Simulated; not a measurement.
# S6P2Tl2, PBE: a self-consistent calculation at fixed positions

Program: an electronic-structure code (development build), plane waves with its own PAW datasets. The cell is a slab in vacuum. It was generated, and needn't be a real material.

## Input

Lengths are in Å, energies in eV and positions fractional. Keys for the starting density, mixing and convergence are left out.

```yaml
crystal:
  lattice:
    - [7.081157, 0.0, 0.0]
    - [-2.500914, 6.541852, 0.0]
    - [0.0, 0.0, 15.113365]
  atoms:
    - { symbol: S, position: [0.177724, 0.398162, 0.11559] }
    - { symbol: S, position: [0.583069, 0.827011, 0.112718] }
    - { symbol: P, position: [0.284184, 0.72031, 0.048916] }
    - { symbol: P, position: [0.46478, 0.494166, 0.173851] }
    - { symbol: Tl, position: [0.388379, 0.032956, 0.295861] }
    - { symbol: Tl, position: [0.950511, 0.542951, 0.294179] }
    - { symbol: S, position: [0.096298, 0.882011, 0.0994] }
    - { symbol: S, position: [0.898192, 0.101811, 0.288266] }
    - { symbol: S, position: [0.637251, 0.347808, 0.127251] }
    - { symbol: S, position: [0.44071, 0.534846, 0.305337] }
kpoints:
  mp_grid: { grid: [3, 3, 1], shift: [0.0, 0.5, 0.0] }
magnetization:
  spin_polarized: false
scf:
  occupations: { method: fermi_dirac, width: 0.0619 }
  lower_state_search: "off"
hamiltonian:
  pseudopotentials: { kind: paw }
  xc: pbe
basis:
  ecutwfc: 420
```

## Result

- Free energy: -29811.3145 eV per cell, -2981.1315 eV per atom (its zero depends on the PAW datasets)
- Energy extrapolated to zero smearing: -29811.2425 eV per cell
- Valence electrons: 72
- k-points at the start of the run: 5
- Spin: not polarised

Electrons near each atom are the smooth valence density's integral over a sphere (radii in Å: S 1.32, P 1.39, Tl 1.40). The spheres may overlap, only waves up to 11 Å⁻¹ are summed, and the values aren't ionic charges.

| Atom | Electrons |
|---|---|
| S 1 | 5.34 |
| S 2 | 5.23 |
| P 3 | 4.50 |
| P 4 | 5.36 |
| Tl 5 | 11.08 |
| Tl 6 | 11.10 |
| S 7 | 5.14 |
| S 8 | 4.91 |
| S 9 | 5.37 |
| S 10 | 5.36 |

Long-wave Fourier components of the smooth valence density, as its integral over the cell times exp(-iG·r), in electrons:

| h k l | d, Å | Re | Im |
|---|---|---|---|
| 0 0 1 | 15.113 | 14.0 | -56.2 |
| 0 0 2 | 7.557 | -24.3 | -8.30 |
| 1 0 0 | 6.614 | -4.43 | -8.23 |
| 0 1 0 | 6.542 | -6.13 | 3.16 |
| 1 0 1 | 6.059 | -7.30 | -0.84 |
| 1 0 -1 | 6.059 | 1.51 | -7.23 |
| 0 1 1 | 6.004 | -2.37 | 9.70 |
| 0 1 -1 | 6.004 | -1.79 | -0.42 |
| 1 -1 0 | 5.801 | -8.61 | -4.67 |
| 1 -1 1 | 5.415 | -3.46 | 10.2 |
| 1 -1 -1 | 5.415 | 7.18 | -3.49 |
| 0 0 3 | 5.038 | 11.3 | 2.11 |
| 1 0 2 | 4.977 | -1.10 | 2.65 |
| 1 0 -2 | 4.977 | 2.08 | -5.79 |

This state isn't known to be the ground state.
